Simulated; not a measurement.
# Sr4O8Pb2, PBE: a self-consistent calculation at fixed positions

Program: an electronic-structure code (development build), plane waves with its own PAW datasets. The cell is strained, with displaced atoms. It was generated, and needn't be a real material.

## Input

Lengths are in Å, energies in eV and positions fractional. Keys for the starting density, mixing and convergence are left out.

```yaml
crystal:
  lattice:
    - [6.12418, -0.007233, 0.035709]
    - [-0.011822, 9.815228, -0.222363]
    - [0.020294, -0.077319, 3.275578]
  atoms:
    - { symbol: Sr, position: [0.080797, 0.323542, 0.493061] }
    - { symbol: Sr, position: [0.92913, 0.67807, 0.504397] }
    - { symbol: Sr, position: [0.576858, 0.176668, 0.494784] }
    - { symbol: Sr, position: [0.426134, 0.816921, 0.500983] }
    - { symbol: O, position: [0.357485, 0.313825, 0.998129] }
    - { symbol: O, position: [0.628208, 0.690584, 0.012203] }
    - { symbol: O, position: [0.868047, 0.187044, 0.995226] }
    - { symbol: O, position: [0.14158, 0.805199, 0.009829] }
    - { symbol: O, position: [0.214386, 0.054235, 0.49687] }
    - { symbol: O, position: [0.788982, 0.943631, 0.510419] }
    - { symbol: O, position: [0.723761, 0.451775, 0.502814] }
    - { symbol: O, position: [0.286077, 0.545655, 0.484655] }
    - { symbol: Pb, position: [0.996516, 0.002208, 0.013404] }
    - { symbol: Pb, position: [0.501512, 0.498855, 0.995048] }
kpoints:
  mp_grid: { grid: [3, 2, 6], shift: [0.5, 0.5, 0.5] }
magnetization:
  spin_polarized: false
scf:
  occupations: { method: fermi_dirac }
  lower_state_search: "off"
hamiltonian:
  pseudopotentials: { kind: paw }
  xc: pbe
basis:
  ecutwfc: 420
```

## Result

- Free energy: -42535.6262 eV per cell, -3038.2590 eV per atom (its zero depends on the PAW datasets)
- Energy extrapolated to zero smearing: -42535.6262 eV per cell
- Valence electrons: 116
- k-points at the start of the run: 18
- Spin: not polarised

Electrons near each atom are the smooth valence density's integral over a sphere (radii in Å: Sr 1.40, O 0.95, Pb 1.40). The spheres may overlap, only waves up to 11 Å⁻¹ are summed, and the values aren't ionic charges.

| Atom | Electrons |
|---|---|
| Sr 1 | 8.28 |
| Sr 2 | 8.24 |
| Sr 3 | 8.22 |
| Sr 4 | 8.28 |
| O 5 | 5.77 |
| O 6 | 5.76 |
| O 7 | 5.78 |
| O 8 | 5.73 |
| O 9 | 5.68 |
| O 10 | 5.70 |
| O 11 | 5.69 |
| O 12 | 5.71 |
| Pb 13 | 12.49 |
| Pb 14 | 12.52 |

Long-wave Fourier components of the smooth valence density, as the integral over the cell of the density times exp(-iG·r), in electrons:

| h k l | d, Å | Re | Im |
|---|---|---|---|
| 0 1 0 | 9.807 | -0.65 | 0.10 |
| 1 0 0 | 6.124 | 0.35 | -0.51 |
| 1 -1 0 | 5.199 | 20.8 | 1.39 |
| 1 1 0 | 5.190 | 20.1 | 0.12 |
| 0 2 0 | 4.904 | 4.74 | -0.30 |
| 1 -2 0 | 3.831 | -6.94 | 1.17 |
| 1 2 0 | 3.824 | 7.64 | 0.61 |
| 0 0 1 | 3.273 | -4.84 | -1.26 |
| 0 3 0 | 3.269 | -0.91 | -2.32 |
| 0 1 -1 | 3.148 | -0.17 | 0.16 |
| 0 1 1 | 3.062 | 0.44 | -0.41 |
| 2 0 0 | 3.062 | 6.76 | 0.43 |
| 2 -1 0 | 2.924 | -0.61 | -0.51 |
| 2 1 0 | 2.921 | 1.25 | 1.06 |

This state isn't known to be the ground state.
